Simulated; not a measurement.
# Cu2F2, PBE +U: a self-consistent calculation at fixed positions

Program: an electronic-structure code (development build), plane waves with its own PAW datasets. The cell matches entry 9008843 of the Crystallography Open Database, at 1.028 times its volume per atom.

## Input

Lengths are in Å, energies in eV and positions fractional. Keys for the starting density, mixing and convergence are left out.

```yaml
crystal:
  lattice:
    - [0.0, 2.14686197, 2.14686197]
    - [2.14686197, 0.0, 2.14686197]
    - [4.29372393, 4.29372393, 0.0]
  atoms:
    - { symbol: Cu, position: [0.0, 0.0, 0.0] }
    - { symbol: Cu, position: [0.0, 0.0, 0.5] }
    - { symbol: F, position: [0.25, 0.25, 0.125] }
    - { symbol: F, position: [0.25, 0.25, 0.625] }
kpoints:
  mp_grid: { grid: [7, 7, 4], shift: [0.5, 0.5, 0.0] }
magnetization:
  spin_polarized: true
scf:
  occupations: { method: fermi_dirac }
hamiltonian:
  pseudopotentials: { kind: paw }
  xc: pbe
  hubbard:
    projectors: all-electron-ortho-atomic
    sites: [{ species: Cu, l: d, u_eff: 1.36 }]
basis:
  ecutwfc: 420
```

## Result

- Free energy: -14862.0537 eV per cell, -3715.5134 eV per atom (its zero depends on the PAW datasets)
- Energy extrapolated to zero smearing: -14862.0313 eV per cell
- Valence electrons: 52
- k-points at the start of the run: 60
- Spin: collinear, with every site's spin moment under 0.01 μB

Electrons near each atom are the smooth valence density's integral over a sphere (radii in Å: Cu 1.40, F 0.96). The spheres may overlap, only waves up to 11 Å⁻¹ are summed, and the values aren't ionic charges.

| Atom | Electrons |
|---|---|
| Cu 1 | 19.74 |
| Cu 2 | 19.74 |
| F 3 | 6.87 |
| F 4 | 6.87 |

Long-wave Fourier components of the smooth valence density, as its integral over the cell times exp(-iG·r), in electrons:

| h k l | d, Å | Re | Im |
|---|---|---|---|
| 1 1 2 | 2.479 | 26.6 | 9.58 |
| 0 1 0 | 2.479 | 26.6 | -9.58 |
| 1 0 0 | 2.479 | 26.6 | -9.58 |
| 0 0 2 | 2.479 | 26.6 | -9.58 |
| 0 1 2 | 2.147 | 15.7 | 0.00 |
| 1 0 2 | 2.147 | 15.7 | 0.00 |
| 1 1 0 | 2.147 | 15.7 | 0.00 |
| 1 2 2 | 1.518 | 23.1 | 0.00 |
| 1 -1 0 | 1.518 | 23.1 | 0.00 |
| 2 1 2 | 1.518 | 23.1 | 0.00 |
| 1 0 -2 | 1.518 | 23.1 | 0.00 |
| 1 1 4 | 1.518 | 23.1 | 0.00 |
| 0 1 -2 | 1.518 | 23.1 | 0.00 |
| 0 2 2 | 1.295 | 14.3 | 4.03 |

This state isn't known to be the ground state.
